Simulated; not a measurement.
# CaPb3, r2SCAN: a self-consistent calculation at fixed positions

Program: an electronic-structure code (development build), plane waves with its own PAW datasets. The cell is strained, with displaced atoms. It was generated, and needn't be a real material.

## Input

Lengths are in Å, energies in eV and positions fractional. Keys for the starting density, mixing and convergence are left out.

```yaml
crystal:
  lattice:
    - [4.771379, -0.000294, 0.00287]
    - [-0.000294, 4.758789, 0.00435]
    - [0.00287, 0.00435, 4.770477]
  atoms:
    - { symbol: Ca, position: [0.99944, 0.011778, 0.017874] }
    - { symbol: Pb, position: [0.012312, 0.513747, 0.486815] }
    - { symbol: Pb, position: [0.530757, 0.99047, 0.493192] }
    - { symbol: Pb, position: [0.500383, 0.52108, 0.992154] }
kpoints:
  mp_grid: { grid: [4, 4, 4], shift: [0.5, 0.5, 0.0] }
magnetization:
  spin_polarized: false
scf:
  occupations: { method: fermi_dirac }
  lower_state_search: "off"
hamiltonian:
  pseudopotentials: { kind: paw }
  xc: r2scan
basis:
  ecutwfc: 500
```

## Result

- Free energy: -37585.6671 eV per cell, -9396.4168 eV per atom (its zero depends on the PAW datasets)
- Energy extrapolated to zero smearing: -37585.6470 eV per cell
- Valence electrons: 52
- k-points at the start of the run: 32
- Spin: not polarised

Electrons near each atom are the smooth valence density's integral over a sphere (radii in Å: Ca 1.40, Pb 1.40). The spheres may overlap, only waves up to 11 Å⁻¹ are summed, and the values aren't ionic charges.

| Atom | Electrons |
|---|---|
| Ca 1 | 8.46 |
| Pb 2 | 12.09 |
| Pb 3 | 12.10 |
| Pb 4 | 12.10 |

Long-wave Fourier components of the smooth valence density, as its integral over the cell times exp(-iG·r), in electrons:

| h k l | d, Å | Re | Im |
|---|---|---|---|
| 1 0 0 | 4.771 | -2.94 | 1.28 |
| 0 0 1 | 4.771 | -3.10 | -1.66 |
| 0 1 0 | 4.759 | -3.01 | 2.40 |
| 1 0 1 | 3.376 | -2.48 | -2.36 |
| 0 1 1 | 3.372 | -2.39 | -1.33 |
| 1 0 -1 | 3.372 | -2.52 | 0.54 |
| 1 -1 0 | 3.370 | -2.17 | 3.59 |
| 1 1 0 | 3.369 | -2.26 | 0.94 |
| 0 1 -1 | 3.366 | -2.34 | 0.22 |
| 1 1 1 | 2.755 | 25.4 | -2.69 |
| 1 -1 -1 | 2.753 | 25.1 | -0.95 |
| 1 -1 1 | 2.752 | 25.3 | 0.23 |
| 1 1 -1 | 2.749 | 25.1 | -3.87 |
| 2 0 0 | 2.386 | 20.9 | -2.98 |

This state isn't known to be the ground state.
